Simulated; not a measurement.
# BTmRh3, a composed functional: a self-consistent calculation at fixed positions

Program: an electronic-structure code (development build), plane waves with its own PAW datasets. The cell is a slab in vacuum. It was generated, and needn't be a real material.

## Input

Lengths are in Å, energies in eV and positions fractional. Keys for the starting density, mixing and convergence are left out.

```yaml
crystal:
  lattice:
    - [4.259839, 0.0, 0.0]
    - [0.044648, -4.166292, 0.0]
    - [0.0, 0.0, 16.327363]
  atoms:
    - { symbol: B, position: [0.493067, 0.5164, 0.068544] }
    - { symbol: Tm, position: [0.942832, 0.086425, 0.179128] }
    - { symbol: Rh, position: [0.470413, 0.97851, 0.040653] }
    - { symbol: Rh, position: [0.95785, 0.552326, 0.064305] }
    - { symbol: Rh, position: [0.407098, 0.475348, 0.183491] }
kpoints:
  mp_grid: { grid: [4, 4, 1], shift: [0.5, 0.0, 0.0] }
magnetization:
  spin_polarized: false
scf:
  occupations: { method: fermi_dirac }
  lower_state_search: "off"
hamiltonian:
  pseudopotentials: { kind: paw }
  xc:
    exchange: { pbe: { weight: 1.0, kappa: 1.014, mu: 0.1498 } }
    correlation: pbesol
basis:
  ecutwfc: 420
```

## Result

- Free energy: -32068.1335 eV per cell, -6413.6267 eV per atom (its zero depends on the PAW datasets)
- Energy extrapolated to zero smearing: -32067.8507 eV per cell
- Valence electrons: 77
- k-points at the start of the run: 8
- Spin: not polarised

Electrons near each atom are the smooth valence density's integral over a sphere (radii in Å: B 1.15, Tm 1.40, Rh 1.40). The spheres may overlap, only waves up to 11 Å⁻¹ are summed, and the values aren't ionic charges.

| Atom | Electrons |
|---|---|
| B 1 | 3.39 |
| Tm 2 | 21.01 |
| Rh 3 | 16.22 |
| Rh 4 | 16.36 |
| Rh 5 | 16.43 |

Long-wave Fourier components of the smooth valence density, as its integral over the cell times exp(-iG·r), in electrons:

| h k l | d, Å | Re | Im |
|---|---|---|---|
| 0 0 1 | 16.327 | 50.8 | -47.6 |
| 0 0 2 | 8.164 | 2.44 | -49.9 |
| 0 0 3 | 5.442 | -17.2 | -17.0 |
| 1 0 0 | 4.260 | 3.91 | 0.07 |
| 0 1 0 | 4.166 | 1.19 | -5.28 |
| 1 0 1 | 4.122 | 0.18 | -5.66 |
| 1 0 -1 | 4.122 | 0.51 | 6.87 |
| 0 0 4 | 4.082 | 0.47 | 4.84 |
| 0 1 1 | 4.037 | -7.28 | 1.02 |
| 0 1 -1 | 4.037 | 8.98 | 0.74 |
| 1 0 2 | 3.776 | -5.98 | -5.40 |
| 1 0 -2 | 3.776 | -7.75 | 7.44 |
| 0 1 2 | 3.711 | -4.36 | 12.6 |
| 0 1 -2 | 3.711 | 4.92 | 10.1 |

This state isn't known to be the ground state.
